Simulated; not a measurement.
# Er2Be2, a composed functional: a self-consistent calculation at fixed positions

Program: an electronic-structure code (development build), plane waves with its own PAW datasets. The cell is a slab in vacuum. It was generated, and needn't be a real material.

## Input

Lengths are in Å, energies in eV and positions fractional. Keys for the starting density, mixing and convergence are left out.

```yaml
crystal:
  lattice:
    - [3.445799, 0.0, 0.0]
    - [-1.717368, 2.97293, 0.0]
    - [0.0, 0.0, 21.29992377]
  atoms:
    - { symbol: Er, position: [0.931132, 0.061891, 0.39906246], spin: 3.0 }
    - { symbol: Er, position: [0.59249, 0.469436, 0.52118949], spin: 3.0 }
    - { symbol: Be, position: [0.298397, 0.785122, 0.45269825] }
    - { symbol: Be, position: [0.966405, 0.141283, 0.60093754] }
kpoints:
  mp_grid: { grid: [6, 6, 1], shift: [0.5, 0.0, 0.0] }
magnetization:
  spin_polarized: true
scf:
  occupations: { method: gaussian, width: 0.0197 }
hamiltonian:
  pseudopotentials: { kind: paw }
  xc: { exchange: r2scan, correlation: pbe }
efield:
  axis: 3
  dipole_correction: true
  amplitude: -0.069
basis:
  ecutwfc: 500
```

## Result

- Free energy: -24375.8589 eV per cell, -6093.9647 eV per atom (its zero depends on the PAW datasets)
- Energy extrapolated to zero smearing: -24375.8589 eV per cell
- Valence electrons: 48
- k-points at the start of the run: 18
- Spin: collinear
- Total spin moment of the cell: about 6.9 μB

Electrons near each atom are the smooth valence density's integral over a sphere (radii in Å: Er 1.40, Be 1.31). The spheres may overlap, only waves up to 11 Å⁻¹ are summed, and the values aren't ionic charges. The spin moments are the program's own, from other spheres that don't overlap.

| Atom | Electrons | Spin moment, μB |
|---|---|---|
| Er 1 | 20.23 | 3.05 |
| Er 2 | 20.17 | 3.02 |
| Be 3 | 2.77 | 0.12 |
| Be 4 | 1.46 | -0.03 |

Long-wave Fourier components of the smooth valence density, as its integral over the cell times exp(-iG·r), in electrons:

| h k l | d, Å | Re | Im |
|---|---|---|---|
| 0 0 1 | 21.300 | -42.6 | -9.41 |
| 0 0 2 | 10.650 | 28.8 | 13.9 |
| 0 0 3 | 7.100 | -12.6 | -11.0 |
| 0 0 4 | 5.325 | 0.31 | 1.87 |
| 0 0 5 | 4.260 | 4.74 | 9.90 |
| 0 0 6 | 3.550 | -2.56 | -19.9 |
| 0 0 7 | 3.043 | -3.96 | 24.7 |
| 1 0 0 | 2.984 | 1.23 | 13.2 |
| 1 -1 0 | 2.979 | 19.4 | 0.95 |
| 0 1 0 | 2.973 | -0.32 | -7.73 |
| 1 0 1 | 2.955 | 3.45 | -20.9 |
| 1 0 -1 | 2.955 | -1.01 | -3.03 |
| 1 -1 1 | 2.950 | -10.0 | -3.03 |
| 1 -1 -1 | 2.950 | -24.6 | 5.13 |

This state isn't known to be the ground state. An open f shell has many self-consistent states, and a run often ends in a higher one.
